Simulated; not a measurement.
# Ir2Cr2, a composed functional: a self-consistent calculation at fixed positions

Program: an electronic-structure code (development build), plane waves with its own PAW datasets. The cell is a known structure type with other elements put in, then strained and with its atoms displaced. It was generated, and needn't be a real material.

## Input

Lengths are in Å, energies in eV and positions fractional. Keys for the starting density, mixing and convergence are left out.

```yaml
crystal:
  lattice:
    - [2.709391, 3.384297, 0.015422]
    - [2.817934, -3.477336, 0.063465]
    - [-0.038088, 0.019883, -2.816754]
  atoms:
    - { symbol: Ir, position: [0.227196, 0.765971, 0.537301], spin: 1.0 }
    - { symbol: Ir, position: [0.761994, 0.242132, 0.482309], spin: 1.0 }
    - { symbol: Cr, position: [0.269496, 0.252512, 0.967993], spin: 3.0 }
    - { symbol: Cr, position: [0.684079, 0.704064, 0.016309], spin: 3.0 }
kpoints:
  mp_grid: { grid: [3, 3, 4], shift: [0, 0, 0] }
magnetization:
  spin_polarized: true
scf:
  occupations: { method: fermi_dirac }
hamiltonian:
  pseudopotentials: { kind: paw }
  xc: { preset: r2scan0, exx: 0.07 }
basis:
  ecutwfc: 500
```

## Result

The hybrid ran on the mesh above. Its free energy and density were then corrected to a 4×4×6 mesh, by adding the change that an r2SCAN run showed between the two meshes.

- Free energy: -30659.9016 eV per cell, -7664.9754 eV per atom (its zero depends on the PAW datasets)
- Valence electrons: 62
- k-points at the start of the run: 19
- Spin: collinear
- Total spin moment of the cell: about -0.1 μB

Electrons near each atom are the smooth valence density's integral over a sphere (radii in Å: Ir 1.40, Cr 1.40). The spheres may overlap, only waves up to 11 Å⁻¹ are summed, and the values aren't ionic charges. The spin moments are the program's own, from other spheres that don't overlap.

| Atom | Electrons | Spin moment, μB |
|---|---|---|
| Ir 1 | 16.30 | 0.03 |
| Ir 2 | 16.28 | -0.08 |
| Cr 3 | 13.85 | -2.65 |
| Cr 4 | 13.81 | 2.59 |

Long-wave Fourier components of the smooth valence density, as its integral over the cell times exp(-iG·r), in electrons:

| h k l | d, Å | Re | Im |
|---|---|---|---|
| 0 1 0 | 4.372 | -1.49 | -0.53 |
| 1 0 0 | 4.236 | -3.13 | -0.78 |
| 1 -1 0 | 3.429 | -1.80 | -1.13 |
| 0 0 1 | 2.816 | -0.61 | 2.03 |
| 1 1 0 | 2.762 | 2.77 | -4.40 |
| 0 1 -1 | 2.401 | -3.23 | -0.37 |
| 1 0 -1 | 2.359 | -10.5 | -1.02 |
| 0 1 1 | 2.335 | -3.60 | 0.31 |
| 1 0 1 | 2.331 | -0.80 | -0.39 |
| 1 -1 1 | 2.191 | 27.7 | 0.82 |
| 0 2 0 | 2.186 | -26.2 | -3.05 |
| 1 -1 -1 | 2.162 | 25.9 | 0.91 |
| 1 -2 0 | 2.137 | -3.71 | -0.21 |
| 2 0 0 | 2.118 | -23.6 | -4.28 |

This state isn't known to be the ground state.
